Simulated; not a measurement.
# La4Pb2Zn10, LDA: a self-consistent calculation at fixed positions

Program: an electronic-structure code (development build), plane waves with its own PAW datasets. The cell is strained, with displaced atoms. It was generated, and needn't be a real material.

## Input

Lengths are in Å, energies in eV and positions fractional. Keys for the starting density, mixing and convergence are left out.

```yaml
crystal:
  lattice:
    - [4.559473, -0.048603, 0.017307]
    - [2.369566, -8.501125, 0.032971]
    - [-0.034849, 0.026494, -9.39803]
  atoms:
    - { symbol: La, position: [0.795297, 0.420433, 0.777516] }
    - { symbol: La, position: [0.155519, 0.588925, 0.246025] }
    - { symbol: La, position: [0.983976, 0.989432, 0.989423] }
    - { symbol: La, position: [0.977096, 0.032497, 0.50074] }
    - { symbol: Pb, position: [0.443835, 0.123669, 0.754732] }
    - { symbol: Pb, position: [0.539802, 0.895417, 0.2502] }
    - { symbol: Zn, position: [0.19653, 0.633086, 0.916564] }
    - { symbol: Zn, position: [0.878246, 0.357929, 0.410211] }
    - { symbol: Zn, position: [0.801327, 0.394893, 0.096793] }
    - { symbol: Zn, position: [0.195368, 0.645031, 0.627014] }
    - { symbol: Zn, position: [0.314611, 0.314736, 0.948453] }
    - { symbol: Zn, position: [0.711025, 0.650544, 0.458886] }
    - { symbol: Zn, position: [0.621239, 0.679669, 0.016859] }
    - { symbol: Zn, position: [0.382905, 0.31553, 0.530476] }
    - { symbol: Zn, position: [0.589482, 0.768, 0.739931] }
    - { symbol: Zn, position: [0.448316, 0.194873, 0.269491] }
kpoints:
  mp_grid: { grid: [4, 2, 2], shift: [0.0, 0.0, 0.0] }
magnetization:
  spin_polarized: false
scf:
  occupations: { method: gaussian, width: 0.2557 }
  lower_state_search: "off"
hamiltonian:
  pseudopotentials: { kind: paw }
  xc: lda
basis:
  ecutwfc: 420
```

## Result

- Free energy: -79975.5124 eV per cell, -4998.4695 eV per atom (its zero depends on the PAW datasets)
- Energy extrapolated to zero smearing: -79975.3727 eV per cell
- Valence electrons: 192
- k-points at the start of the run: 12
- Spin: not polarised

Electrons near each atom are the smooth valence density's integral over a sphere (radii in Å: La 1.40, Pb 1.40, Zn 1.40). The spheres may overlap, only waves up to 11 Å⁻¹ are summed, and the values aren't ionic charges.

| Atom | Electrons |
|---|---|
| La 1 | 8.31 |
| La 2 | 8.27 |
| La 3 | 8.14 |
| La 4 | 8.16 |
| Pb 5 | 12.32 |
| Pb 6 | 12.24 |
| Zn 7 | 11.42 |
| Zn 8 | 11.34 |
| Zn 9 | 11.25 |
| Zn 10 | 11.19 |
| Zn 11 | 11.46 |
| Zn 12 | 11.28 |
| Zn 13 | 11.46 |
| Zn 14 | 11.36 |
| Zn 15 | 11.16 |
| Zn 16 | 11.18 |

Long-wave Fourier components of the smooth valence density, as its integral over the cell times exp(-iG·r), in electrons:

| h k l | d, Å | Re | Im |
|---|---|---|---|
| 0 0 1 | 9.398 | 1.73 | 3.57 |
| 0 1 0 | 8.475 | -24.6 | -1.15 |
| 0 1 -1 | 6.311 | 4.22 | 9.19 |
| 0 1 1 | 6.277 | -9.96 | 3.36 |
| 0 0 2 | 4.699 | 8.28 | 8.29 |
| 1 1 0 | 4.426 | -22.4 | -1.61 |
| 1 0 0 | 4.379 | -22.9 | 1.92 |
| 0 2 0 | 4.238 | -22.4 | -9.24 |
| 0 1 -2 | 4.119 | -28.8 | -2.48 |
| 0 1 2 | 4.100 | -13.4 | -3.58 |
| 1 1 -1 | 4.017 | 11.4 | -6.75 |
| 1 1 1 | 3.991 | -5.44 | 3.04 |
| 1 0 -1 | 3.978 | -16.4 | -0.79 |
| 1 0 1 | 3.961 | 11.6 | -6.48 |

This state isn't known to be the ground state.
